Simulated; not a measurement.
# O8B4Sn2La2, a composed functional: a self-consistent calculation at fixed positions

Program: an electronic-structure code (development build), plane waves with its own PAW datasets. The cell is a known structure type with other elements put in, then strained and with its atoms displaced. It was generated, and needn't be a real material.

## Input

Lengths are in Å, energies in eV and positions fractional. Keys for the starting density, mixing and convergence are left out.

```yaml
crystal:
  lattice:
    - [4.042408, 0.053758, -0.117497]
    - [2.021585, 6.010241, 0.006824]
    - [-0.106422, 1.175913, 7.991848]
  atoms:
    - { symbol: O, position: [0.509234, 0.615314, 0.18678] }
    - { symbol: O, position: [0.465517, 0.382482, 0.820487] }
    - { symbol: B, position: [0.449575, 0.419562, 0.204262] }
    - { symbol: B, position: [0.591535, 0.557459, 0.80141] }
    - { symbol: O, position: [0.627117, 0.233934, 0.205074] }
    - { symbol: O, position: [0.382809, 0.750598, 0.794953] }
    - { symbol: B, position: [0.830917, 0.659471, 0.157651] }
    - { symbol: B, position: [0.181881, 0.349256, 0.850516] }
    - { symbol: O, position: [0.112129, 0.460367, 0.188042] }
    - { symbol: O, position: [0.903764, 0.51249, 0.817287] }
    - { symbol: O, position: [0.836603, 0.86425, 0.079566] }
    - { symbol: O, position: [0.141017, 0.165237, 0.918956] }
    - { symbol: Sn, position: [0.842242, 0.800367, 0.457297] }
    - { symbol: Sn, position: [0.120733, 0.217678, 0.54552] }
    - { symbol: La, position: [0.207148, 0.028378, 0.216789] }
    - { symbol: La, position: [0.78819, 0.975099, 0.774384] }
kpoints:
  mp_grid: { grid: [5, 3, 3], shift: [0.0, 0.0, 0.0] }
magnetization:
  spin_polarized: false
scf:
  occupations: { method: fermi_dirac }
  lower_state_search: "off"
hamiltonian:
  pseudopotentials: { kind: paw }
  xc: { exchange: r2scan, correlation: pbe }
basis:
  ecutwfc: 500
```

## Result

- Free energy: -29789.1647 eV per cell, -1861.8228 eV per atom (its zero depends on the PAW datasets)
- Energy extrapolated to zero smearing: -29789.0966 eV per cell
- Valence electrons: 110
- k-points at the start of the run: 23
- Spin: not polarised

Electrons near each atom are the smooth valence density's integral over a sphere (radii in Å: O 0.95, B 1.15, Sn 1.40, La 1.40). The spheres may overlap, only waves up to 11 Å⁻¹ are summed, and the values aren't ionic charges.

| Atom | Electrons |
|---|---|
| O 1 | 6.13 |
| O 2 | 6.27 |
| B 3 | 7.08 |
| B 4 | 7.08 |
| O 5 | 6.21 |
| O 6 | 6.11 |
| B 7 | 5.14 |
| B 8 | 7.05 |
| O 9 | 6.22 |
| O 10 | 6.45 |
| O 11 | 5.95 |
| O 12 | 6.04 |
| Sn 13 | 12.38 |
| Sn 14 | 12.34 |
| La 15 | 8.40 |
| La 16 | 8.38 |

Long-wave Fourier components of the smooth valence density, as its integral over the cell times exp(-iG·r), in electrons:

| h k l | d, Å | Re | Im |
|---|---|---|---|
| 0 0 1 | 7.972 | 5.88 | 0.08 |
| 0 1 0 | 5.909 | 3.41 | -2.31 |
| 0 1 1 | 5.150 | -3.77 | -2.13 |
| 0 1 -1 | 4.426 | -10.2 | 0.17 |
| 0 0 2 | 3.986 | -15.1 | -0.13 |
| 1 1 0 | 3.846 | -10.4 | -0.10 |
| 1 0 0 | 3.800 | 10.3 | 1.24 |
| 0 1 2 | 3.575 | 8.31 | -1.51 |
| 1 0 -1 | 3.558 | -10.1 | -2.64 |
| 1 1 1 | 3.479 | 12.6 | 0.19 |
| 1 1 -1 | 3.450 | 2.09 | 1.00 |
| 1 0 1 | 3.316 | -6.69 | -0.60 |
| 0 1 -2 | 3.087 | 14.5 | 1.70 |
| 0 2 0 | 2.954 | -8.26 | 2.81 |

This state isn't known to be the ground state.
